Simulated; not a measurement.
# CaMg2Sb2, r2SCAN: a self-consistent calculation at fixed positions

Program: an electronic-structure code (development build), plane waves with its own PAW datasets. The cell is strained, with displaced atoms. It was generated, and needn't be a real material.

## Input

Lengths are in Å, energies in eV and positions fractional. Keys for the starting density, mixing and convergence are left out.

```yaml
crystal:
  lattice:
    - [4.69671, 0.000331, 0.042214]
    - [-2.348068, 4.014618, -0.016448]
    - [0.068666, 0.008751, 7.635414]
  atoms:
    - { symbol: Ca, position: [0.982777, 0.988838, 0.001507] }
    - { symbol: Mg, position: [0.306036, 0.668412, 0.61877] }
    - { symbol: Mg, position: [0.638486, 0.345678, 0.384801] }
    - { symbol: Sb, position: [0.372939, 0.670877, 0.245643] }
    - { symbol: Sb, position: [0.665213, 0.346504, 0.778255] }
kpoints:
  mp_grid: { grid: [5, 5, 3], shift: [0.5, 0.0, 0.5] }
magnetization:
  spin_polarized: false
scf:
  occupations: { method: fermi_dirac, width: 0.0991 }
  lower_state_search: "off"
hamiltonian:
  pseudopotentials: { kind: paw }
  xc: r2scan
basis:
  ecutwfc: 500
```

## Result

- Free energy: -18676.8225 eV per cell, -3735.3645 eV per atom (its zero depends on the PAW datasets)
- Energy extrapolated to zero smearing: -18676.8225 eV per cell
- Valence electrons: 60
- k-points at the start of the run: 38
- Spin: not polarised

Electrons near each atom are the smooth valence density's integral over a sphere (radii in Å: Ca 1.40, Mg 1.40, Sb 1.40). The spheres may overlap, only waves up to 11 Å⁻¹ are summed, and the values aren't ionic charges.

| Atom | Electrons |
|---|---|
| Ca 1 | 8.37 |
| Mg 2 | 8.83 |
| Mg 3 | 8.87 |
| Sb 4 | 13.31 |
| Sb 5 | 13.27 |

Long-wave Fourier components of the smooth valence density, as the integral over the cell of the density times exp(-iG·r), in electrons:

| h k l | d, Å | Re | Im |
|---|---|---|---|
| 0 0 1 | 7.635 | -2.09 | -0.13 |
| 1 0 0 | 4.054 | -14.4 | 1.00 |
| 1 -1 0 | 4.053 | -8.30 | -0.79 |
| 0 1 0 | 4.015 | -13.1 | 1.49 |
| 0 0 2 | 3.817 | -12.6 | 2.99 |
| 1 0 1 | 3.606 | 3.42 | 6.40 |
| 1 -1 1 | 3.602 | 20.9 | -3.18 |
| 1 -1 -1 | 3.559 | 0.42 | 3.35 |
| 0 1 1 | 3.557 | 19.7 | -1.55 |
| 1 0 -1 | 3.556 | 18.0 | -0.52 |
| 0 1 -1 | 3.550 | 2.47 | -0.35 |
| 1 0 2 | 2.803 | -0.06 | -3.38 |
| 1 -1 2 | 2.799 | 25.2 | 0.43 |
| 0 1 2 | 2.770 | 27.0 | -2.77 |

This state isn't known to be the ground state.
